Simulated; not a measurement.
# Ca4Ga4Ag4, a composed functional: a self-consistent calculation at fixed positions

Program: an electronic-structure code (development build), plane waves with its own PAW datasets. The cell is a known structure type with other elements put in, at an estimated volume. It was generated, and needn't be a real material.

## Input

Lengths are in Å, energies in eV and positions fractional. Keys for the starting density, mixing and convergence are left out.

```yaml
crystal:
  lattice:
    - [7.442617, 0.0, 0.0]
    - [0.0, 4.431968, 0.0]
    - [0.0, 0.0, 8.104033]
  atoms:
    - { symbol: Ca, position: [0.0173, 0.25, 0.6967] }
    - { symbol: Ca, position: [0.4827, 0.75, 0.1967] }
    - { symbol: Ca, position: [0.5173, 0.25, 0.8033] }
    - { symbol: Ca, position: [0.9827, 0.75, 0.3033] }
    - { symbol: Ga, position: [0.2592, 0.25, 0.3887] }
    - { symbol: Ga, position: [0.2408, 0.75, 0.8887] }
    - { symbol: Ga, position: [0.7592, 0.25, 0.1113] }
    - { symbol: Ga, position: [0.7408, 0.75, 0.6113] }
    - { symbol: Ag, position: [0.144, 0.25, 0.0661] }
    - { symbol: Ag, position: [0.356, 0.75, 0.5661] }
    - { symbol: Ag, position: [0.644, 0.25, 0.4339] }
    - { symbol: Ag, position: [0.856, 0.75, 0.9339] }
kpoints:
  mp_grid: { grid: [3, 4, 3], shift: [0.0, 0.0, 0.5] }
magnetization:
  spin_polarized: false
scf:
  occupations: { method: cold, width: 0.018 }
  lower_state_search: "off"
hamiltonian:
  pseudopotentials: { kind: paw }
  xc: { exchange: { rpw86: 0.38, rpbe: 0.62 }, correlation: lyp }
basis:
  ecutwfc: 420
```

## Result

- Free energy: -52947.8815 eV per cell, -4412.3235 eV per atom (its zero depends on the PAW datasets)
- Energy extrapolated to zero smearing: -52947.8810 eV per cell
- Valence electrons: 168
- k-points at the start of the run: 12
- Spin: not polarised

Electrons near each atom are the smooth valence density's integral over a sphere (radii in Å: Ca 1.40, Ga 1.40, Ag 1.40). The spheres may overlap, only waves up to 11 Å⁻¹ are summed, and the values aren't ionic charges.

| Atom | Electrons |
|---|---|
| Ca 1 | 8.49 |
| Ca 2 | 8.49 |
| Ca 3 | 8.49 |
| Ca 4 | 8.49 |
| Ga 5 | 12.03 |
| Ga 6 | 12.03 |
| Ga 7 | 12.03 |
| Ga 8 | 12.03 |
| Ag 9 | 18.11 |
| Ag 10 | 18.11 |
| Ag 11 | 18.11 |
| Ag 12 | 18.11 |

Long-wave Fourier components of the smooth valence density, as the integral over the cell of the density times exp(-iG·r), in electrons:

| h k l | d, Å | Re | Im |
|---|---|---|---|
| 1 0 1 | 5.482 | 29.2 | 0.00 |
| 1 0 -1 | 5.482 | 29.2 | 0.00 |
| 0 0 2 | 4.052 | 26.1 | 0.00 |
| 0 1 1 | 3.889 | -24.9 | 0.00 |
| 0 1 -1 | 3.889 | 24.9 | 0.00 |
| 2 0 0 | 3.721 | -28.3 | 0.00 |
| 1 0 2 | 3.559 | 4.69 | 0.00 |
| 1 0 -2 | 3.559 | -4.69 | 0.00 |
| 1 1 1 | 3.446 | -9.16 | 0.00 |
| 1 1 -1 | 3.446 | -9.16 | 0.00 |
| 1 -1 1 | 3.446 | 9.16 | 0.00 |
| 1 -1 -1 | 3.446 | 9.16 | 0.00 |
| 2 0 1 | 3.382 | -13.6 | 0.00 |
| 2 0 -1 | 3.382 | 13.6 | 0.00 |

This state isn't known to be the ground state.
